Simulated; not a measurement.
# Rb2V2Zn2Te6, a composed functional: a self-consistent calculation at fixed positions

Program: an electronic-structure code (development build), plane waves with its own PAW datasets. The cell is a known structure type with other elements put in, at an estimated volume. It was generated, and needn't be a real material.

## Input

Lengths are in Å, energies in eV and positions fractional. Keys for the starting density, mixing and convergence are left out.

```yaml
crystal:
  lattice:
    - [4.269661, 0.0, 0.0]
    - [2.13483, -7.958597, 0.0]
    - [0.0, 0.0, -11.333293]
  atoms:
    - { symbol: Rb, position: [0.7429, 0.5142, 0.75] }
    - { symbol: Rb, position: [0.2571, 0.4858, 0.25] }
    - { symbol: V, position: [0.0, 0.0, 0.0] }
    - { symbol: V, position: [0.0, 0.0, 0.5] }
    - { symbol: Zn, position: [0.45998, 0.08004, 0.75] }
    - { symbol: Zn, position: [0.54002, 0.91996, 0.25] }
    - { symbol: Te, position: [0.3746, 0.2508, 0.9381] }
    - { symbol: Te, position: [0.6254, 0.7492, 0.4381] }
    - { symbol: Te, position: [0.6254, 0.7492, 0.0619] }
    - { symbol: Te, position: [0.3746, 0.2508, 0.5619] }
    - { symbol: Te, position: [0.05888, 0.88224, 0.75] }
    - { symbol: Te, position: [0.94112, 0.11776, 0.25] }
kpoints:
  mp_grid: { grid: [5, 3, 2], shift: [0.5, 0.5, 0.5] }
magnetization:
  spin_polarized: false
scf:
  occupations: { method: fermi_dirac }
  lower_state_search: "off"
hamiltonian:
  pseudopotentials: { kind: paw }
  xc: { exchange: { pbe: 0.88, slater: 0.12 }, correlation: lda }
basis:
  ecutwfc: 420
```

## Result

- Free energy: -61207.8851 eV per cell, -5100.6571 eV per atom (its zero depends on the PAW datasets)
- Energy extrapolated to zero smearing: -61207.5746 eV per cell
- Valence electrons: 164
- k-points at the start of the run: 8
- Spin: not polarised

Electrons near each atom are the smooth valence density's integral over a sphere (radii in Å: Rb 1.40, V 1.40, Zn 1.40, Te 1.40). The spheres may overlap, only waves up to 11 Å⁻¹ are summed, and the values aren't ionic charges.

| Atom | Electrons |
|---|---|
| Rb 1 | 7.46 |
| Rb 2 | 7.46 |
| V 3 | 11.65 |
| V 4 | 11.65 |
| Zn 5 | 11.42 |
| Zn 6 | 11.42 |
| Te 7 | 14.20 |
| Te 8 | 14.20 |
| Te 9 | 14.20 |
| Te 10 | 14.20 |
| Te 11 | 14.23 |
| Te 12 | 14.23 |

Long-wave Fourier components of the smooth valence density, as its integral over the cell times exp(-iG·r), in electrons:

| h k l | d, Å | Re | Im |
|---|---|---|---|
| 0 1 0 | 7.959 | 49.6 | 0.00 |
| 0 1 1 | 6.513 | 11.6 | 0.00 |
| 0 1 -1 | 6.513 | -11.6 | 0.00 |
| 0 0 2 | 5.667 | -1.04 | 0.00 |
| 0 1 2 | 4.616 | -3.23 | 0.00 |
| 0 1 -2 | 4.616 | -3.23 | 0.00 |
| 1 0 0 | 4.124 | -10.8 | 0.00 |
| 1 1 0 | 4.124 | -10.8 | 0.00 |
| 0 2 0 | 3.979 | -3.73 | 0.00 |
| 1 0 1 | 3.875 | 14.5 | 0.00 |
| 1 0 -1 | 3.875 | -14.5 | 0.00 |
| 1 1 1 | 3.875 | -14.5 | 0.00 |
| 1 1 -1 | 3.875 | 14.5 | 0.00 |
| 0 2 1 | 3.755 | -4.73 | 0.00 |

This state isn't known to be the ground state.
